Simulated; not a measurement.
# Hg4, LDA: a self-consistent calculation at fixed positions

Program: an electronic-structure code (development build), plane waves with its own PAW datasets. The cell is a known structure type with other elements put in, at an estimated volume. It was generated, and needn't be a real material.

## Input

Lengths are in Å, energies in eV and positions fractional. Keys for the starting density, mixing and convergence are left out.

```yaml
crystal:
  lattice:
    - [-3.072778, 0.0, 2.024562]
    - [0.0, -8.278607, 0.0]
    - [3.072778, 0.0, 2.024562]
  atoms:
    - { symbol: Hg, position: [0.1493, 0.8844, 0.1493] }
    - { symbol: Hg, position: [0.6493, 0.6156, 0.6493] }
    - { symbol: Hg, position: [0.8507, 0.1156, 0.8507] }
    - { symbol: Hg, position: [0.3507, 0.3844, 0.3507] }
kpoints:
  mp_grid: { grid: [5, 2, 5], shift: [0.5, 0.5, 0.5] }
magnetization:
  spin_polarized: false
scf:
  occupations: { method: fermi_dirac }
  lower_state_search: "off"
hamiltonian:
  pseudopotentials: { kind: paw }
  xc: lda
basis:
  ecutwfc: 420
```

## Result

- Free energy: -54086.5907 eV per cell, -13521.6477 eV per atom (its zero depends on the PAW datasets)
- Energy extrapolated to zero smearing: -54086.5440 eV per cell
- Valence electrons: 80
- k-points at the start of the run: 9
- Spin: not polarised

Electrons near each atom are the smooth valence density's integral over a sphere (radii in Å: Hg 1.40). The spheres may overlap, only waves up to 11 Å⁻¹ are summed, and the values aren't ionic charges.

| Atom | Electrons |
|---|---|
| Hg 1 | 18.81 |
| Hg 2 | 18.81 |
| Hg 3 | 18.81 |
| Hg 4 | 18.81 |

Long-wave Fourier components of the smooth valence density, as its integral over the cell times exp(-iG·r), in electrons:

| h k l | d, Å | Re | Im |
|---|---|---|---|
| 0 2 0 | 4.139 | 7.26 | 0.00 |
| 0 1 1 | 3.130 | 22.9 | 0.00 |
| 0 1 -1 | 3.130 | 22.9 | 0.00 |
| 1 1 0 | 3.130 | 22.9 | 0.00 |
| 1 -1 0 | 3.130 | 22.9 | 0.00 |
| 1 0 -1 | 3.073 | 51.0 | 0.00 |
| 0 2 1 | 2.619 | 35.1 | 0.00 |
| 0 2 -1 | 2.619 | -35.1 | 0.00 |
| 1 2 0 | 2.619 | 35.1 | 0.00 |
| 1 -2 0 | 2.619 | -35.1 | 0.00 |
| 1 2 -1 | 2.467 | 4.93 | 0.00 |
| 1 -2 -1 | 2.467 | 4.93 | 0.00 |
| 0 3 1 | 2.138 | -11.5 | 0.00 |
| 0 3 -1 | 2.138 | -11.5 | 0.00 |

This state isn't known to be the ground state.
